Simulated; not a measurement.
# CaTiO3, B3LYP: a self-consistent calculation at fixed positions

Program: an electronic-structure code (development build), plane waves with its own PAW datasets. The cell matches entry 1011210 of the Crystallography Open Database, at 1.004 times its volume per atom.

## Input

Lengths are in Å, energies in eV and positions fractional. Keys for the starting density, mixing and convergence are left out.

```yaml
crystal:
  lattice:
    - [2.65410265, 2.6861401, 0.0]
    - [2.65410265, -2.6861401, 0.0]
    - [0.0, 0.0, -3.78142048]
  atoms:
    - { symbol: Ca, position: [0.5, 0.5, 0.0] }
    - { symbol: Ti, position: [0.0, 0.0, 0.5], spin: 1.0 }
    - { symbol: O, position: [0.0, 0.0, 0.0] }
    - { symbol: O, position: [0.5, 0.0, 0.5] }
    - { symbol: O, position: [0.0, 0.5, 0.5] }
kpoints:
  mp_grid: { grid: [3, 3, 3], shift: [0, 0, 0] }
magnetization:
  spin_polarized: true
scf:
  occupations: { method: fermi_dirac }
hamiltonian:
  pseudopotentials: { kind: paw }
  xc: b3lyp
basis:
  ecutwfc: 420
```

## Result

The hybrid ran on the mesh above. Its free energy and density were then corrected to a 5×5×5 mesh, by adding the change that a BLYP run showed between the two meshes.

- Free energy: -6044.9207 eV per cell, -1208.9841 eV per atom (its zero depends on the PAW datasets)
- Valence electrons: 40
- k-points at the start of the run: 8
- Spin: collinear, with every site's spin moment under 0.01 μB

Electrons near each atom are the smooth valence density's integral over a sphere (radii in Å: Ca 1.40, Ti 1.40, O 0.95). The spheres may overlap, only waves up to 11 Å⁻¹ are summed, and the values aren't ionic charges.

| Atom | Electrons |
|---|---|
| Ca 1 | 8.38 |
| Ti 2 | 12.67 |
| O 3 | 5.85 |
| O 4 | 5.85 |
| O 5 | 5.85 |

Long-wave Fourier components of the smooth valence density, as its integral over the cell times exp(-iG·r), in electrons:

| h k l | d, Å | Re | Im |
|---|---|---|---|
| 0 0 1 | 3.781 | -6.85 | 0.00 |
| 0 1 0 | 3.776 | 6.85 | 0.00 |
| 1 0 0 | 3.776 | 6.85 | 0.00 |
| 1 -1 0 | 2.686 | 7.33 | 0.00 |
| 0 1 1 | 2.672 | -7.30 | 0.00 |
| 0 1 -1 | 2.672 | -7.30 | 0.00 |
| 1 0 1 | 2.672 | -7.30 | 0.00 |
| 1 0 -1 | 2.672 | -7.30 | 0.00 |
| 1 1 0 | 2.654 | 7.25 | 0.00 |
| 1 -1 1 | 2.190 | 9.17 | 0.00 |
| 1 -1 -1 | 2.190 | 9.17 | 0.00 |
| 1 1 1 | 2.172 | 9.06 | 0.00 |
| 1 1 -1 | 2.172 | 9.06 | 0.00 |
| 0 0 2 | 1.891 | 16.2 | 0.00 |

This state isn't known to be the ground state. A hybrid can settle in a wrong state on a partly filled d or f shell, so these values are doubtful.
